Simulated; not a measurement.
# Ba2H2I2, r2SCAN: a self-consistent calculation at fixed positions

Program: an electronic-structure code (development build), plane waves with its own PAW datasets. The cell is strained, with displaced atoms. It was generated, and needn't be a real material.

## Input

Lengths are in Å, energies in eV and positions fractional. Keys for the starting density, mixing and convergence are left out.

```yaml
crystal:
  lattice:
    - [4.719807, -0.032127, -0.002657]
    - [-0.032127, 4.797636, 0.071933]
    - [-0.004329, 0.117212, 7.725925]
  atoms:
    - { symbol: Ba, position: [0.992293, 0.498787, 0.187045] }
    - { symbol: Ba, position: [0.500381, 0.96425, 0.807352] }
    - { symbol: H, position: [0.994814, 0.999701, 0.99855] }
    - { symbol: H, position: [0.499706, 0.49343, 0.000759] }
    - { symbol: I, position: [0.991029, 0.499552, 0.684638] }
    - { symbol: I, position: [0.492837, 0.996998, 0.321089] }
kpoints:
  mp_grid: { grid: [4, 4, 3], shift: [0.5, 0.5, 0.5] }
magnetization:
  spin_polarized: false
scf:
  occupations: { method: fermi_dirac }
  lower_state_search: "off"
hamiltonian:
  pseudopotentials: { kind: paw }
  xc: r2scan
basis:
  ecutwfc: 500
```

## Result

- Free energy: -27025.2846 eV per cell, -4504.2141 eV per atom (its zero depends on the PAW datasets)
- Energy extrapolated to zero smearing: -27025.2846 eV per cell
- Valence electrons: 56
- k-points at the start of the run: 24
- Spin: not polarised

Electrons near each atom are the smooth valence density's integral over a sphere (radii in Å: Ba 1.40, H 0.66, I 1.40). The spheres may overlap, only waves up to 11 Å⁻¹ are summed, and the values aren't ionic charges.

| Atom | Electrons |
|---|---|
| Ba 1 | 7.32 |
| Ba 2 | 7.33 |
| H 3 | 0.63 |
| H 4 | 0.63 |
| I 5 | 15.17 |
| I 6 | 15.17 |

Long-wave Fourier components of the smooth valence density, as its integral over the cell times exp(-iG·r), in electrons:

| h k l | d, Å | Re | Im |
|---|---|---|---|
| 0 0 1 | 7.723 | -4.82 | 0.34 |
| 0 1 0 | 4.796 | -0.15 | 1.52 |
| 1 0 0 | 4.720 | -0.02 | 0.50 |
| 0 1 1 | 4.130 | -1.55 | -13.0 |
| 1 0 -1 | 4.029 | 1.52 | -13.0 |
| 1 0 1 | 4.026 | -0.36 | 13.2 |
| 0 1 -1 | 4.020 | 0.25 | 13.5 |
| 0 0 2 | 3.862 | -21.2 | 0.33 |
| 1 -1 0 | 3.387 | -28.7 | -0.14 |
| 1 1 0 | 3.341 | -28.3 | -2.41 |
| 1 -1 -1 | 3.127 | 8.42 | 0.68 |
| 1 1 1 | 3.090 | 8.25 | 0.11 |
| 1 -1 1 | 3.077 | 7.11 | 0.45 |
| 0 1 2 | 3.053 | -0.24 | 19.7 |

This state isn't known to be the ground state.
